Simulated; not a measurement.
# Zn2Th4, r2SCAN: a self-consistent calculation at fixed positions

Program: an electronic-structure code (development build), plane waves with its own PAW datasets. The cell is a known structure type with other elements put in, at an estimated volume, with no exact symmetry. It was generated, and needn't be a real material.

## Input

Lengths are in Å, energies in eV and positions fractional. Keys for the starting density, mixing and convergence are left out.

```yaml
crystal:
  lattice:
    - [0.01474365, 0.02738163, 5.61828333]
    - [3.65378936, -3.71251618, 2.80063789]
    - [3.72580398, 3.79927345, -2.78079725]
  atoms:
    - { symbol: Zn, position: [0.259047, 0.993563, 0.994581] }
    - { symbol: Zn, position: [0.760749, 0.957233, 0.001328] }
    - { symbol: Th, position: [0.629785, 0.541105, 0.837949] }
    - { symbol: Th, position: [0.155042, 0.219312, 0.471987] }
    - { symbol: Th, position: [0.387686, 0.486997, 0.229608] }
    - { symbol: Th, position: [0.817912, 0.834133, 0.492113] }
kpoints:
  mp_grid: { grid: [4, 4, 4], shift: [0.0, 0.5, 0.5] }
magnetization:
  spin_polarized: false
scf:
  occupations: { method: gaussian, width: 0.0328 }
  lower_state_search: "off"
hamiltonian:
  pseudopotentials: { kind: paw }
  xc: r2scan
basis:
  ecutwfc: 500
```

## Result

- Free energy: -59629.5859 eV per cell, -9938.2643 eV per atom (its zero depends on the PAW datasets)
- Energy extrapolated to zero smearing: -59629.5840 eV per cell
- Valence electrons: 72
- k-points at the start of the run: 32
- Spin: not polarised

Electrons near each atom are the smooth valence density's integral over a sphere (radii in Å: Zn 1.40, Th 1.40). The spheres may overlap, only waves up to 11 Å⁻¹ are summed, and the values aren't ionic charges.

| Atom | Electrons |
|---|---|
| Zn 1 | 11.49 |
| Zn 2 | 11.50 |
| Th 3 | 8.64 |
| Th 4 | 8.64 |
| Th 5 | 8.66 |
| Th 6 | 8.66 |

Long-wave Fourier components of the smooth valence density, as the integral over the cell of the density times exp(-iG·r), in electrons:

| h k l | d, Å | Re | Im |
|---|---|---|---|
| 0 0 1 | 5.335 | 10.3 | -2.73 |
| 0 1 0 | 5.212 | 10.5 | 3.73 |
| 1 0 0 | 4.526 | -3.24 | 1.17 |
| 1 1 -1 | 4.484 | -0.90 | -2.67 |
| 1 1 0 | 4.481 | -2.91 | -0.66 |
| 1 0 -1 | 4.459 | -0.74 | 1.09 |
| 0 1 -1 | 3.769 | 13.6 | 3.33 |
| 0 1 1 | 3.689 | 8.95 | 5.04 |
| 1 0 1 | 2.916 | -9.28 | 0.89 |
| 1 1 -2 | 2.887 | -13.6 | -0.45 |
| 1 1 1 | 2.885 | 8.78 | -2.29 |
| 1 -1 0 | 2.869 | 14.0 | 1.45 |
| 1 0 -2 | 2.862 | 8.08 | 2.11 |
| 1 2 -1 | 2.854 | 6.42 | -3.18 |

This state isn't known to be the ground state.
